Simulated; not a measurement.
# As2K6, r2SCAN: a self-consistent calculation at fixed positions

Program: an electronic-structure code (development build), plane waves with its own PAW datasets. The cell is disordered. It was generated, and needn't be a real material.

## Input

Lengths are in Å, energies in eV and positions fractional. Keys for the starting density, mixing and convergence are left out.

```yaml
crystal:
  lattice:
    - [3.608903, 5.511748, 2.134064]
    - [-4.453645, 6.839054, 1.005172]
    - [1.1137, 0.596811, 7.029781]
  atoms:
    - { symbol: As, position: [0.226532, 0.83174, 0.12435] }
    - { symbol: As, position: [0.492955, 0.524462, 0.868448] }
    - { symbol: K, position: [0.623594, 0.336097, 0.424025] }
    - { symbol: K, position: [0.031991, 0.035592, 0.798573] }
    - { symbol: K, position: [0.020964, 0.445145, 0.530114] }
    - { symbol: K, position: [0.968085, 0.561243, 0.037563] }
    - { symbol: K, position: [0.644621, 0.921664, 0.675987] }
    - { symbol: K, position: [0.491373, 0.015686, 0.231438] }
kpoints:
  mp_grid: { grid: [3, 3, 3], shift: [0.5, 0.5, 0.5] }
magnetization:
  spin_polarized: false
scf:
  occupations: { method: fermi_dirac }
  lower_state_search: "off"
hamiltonian:
  pseudopotentials: { kind: paw }
  xc: r2scan
basis:
  ecutwfc: 500
```

## Result

- Free energy: -18984.0127 eV per cell, -2373.0016 eV per atom (its zero depends on the PAW datasets)
- Energy extrapolated to zero smearing: -18983.9724 eV per cell
- Valence electrons: 84
- k-points at the start of the run: 14
- Spin: not polarised

Electrons near each atom are the smooth valence density's integral over a sphere (radii in Å: As 1.40, K 1.40). The spheres may overlap, only waves up to 11 Å⁻¹ are summed, and the values aren't ionic charges.

| Atom | Electrons |
|---|---|
| As 1 | 13.85 |
| As 2 | 13.86 |
| K 3 | 7.84 |
| K 4 | 7.84 |
| K 5 | 7.86 |
| K 6 | 7.84 |
| K 7 | 7.83 |
| K 8 | 7.86 |

Long-wave Fourier components of the smooth valence density, as the integral over the cell of the density times exp(-iG·r), in electrons:

| h k l | d, Å | Re | Im |
|---|---|---|---|
| 0 1 0 | 7.433 | -3.32 | 9.14 |
| 0 0 1 | 6.341 | 12.1 | 3.11 |
| 1 1 0 | 5.791 | 11.5 | -4.48 |
| 1 0 1 | 5.656 | -10.1 | -14.3 |
| 1 0 0 | 5.618 | -6.96 | -4.61 |
| 1 1 1 | 5.444 | 15.4 | 0.20 |
| 0 1 -1 | 5.088 | -3.59 | 24.6 |
| 0 1 1 | 4.598 | 2.06 | 9.68 |
| 1 2 0 | 3.948 | -0.96 | 1.43 |
| 1 -1 1 | 3.923 | -12.8 | 19.6 |
| 1 -1 0 | 3.787 | -10.2 | -6.34 |
| 0 2 0 | 3.717 | 25.4 | 12.5 |
| 1 2 1 | 3.716 | 7.28 | -3.74 |
| 1 1 -1 | 3.636 | 13.5 | -9.06 |

This state isn't known to be the ground state.
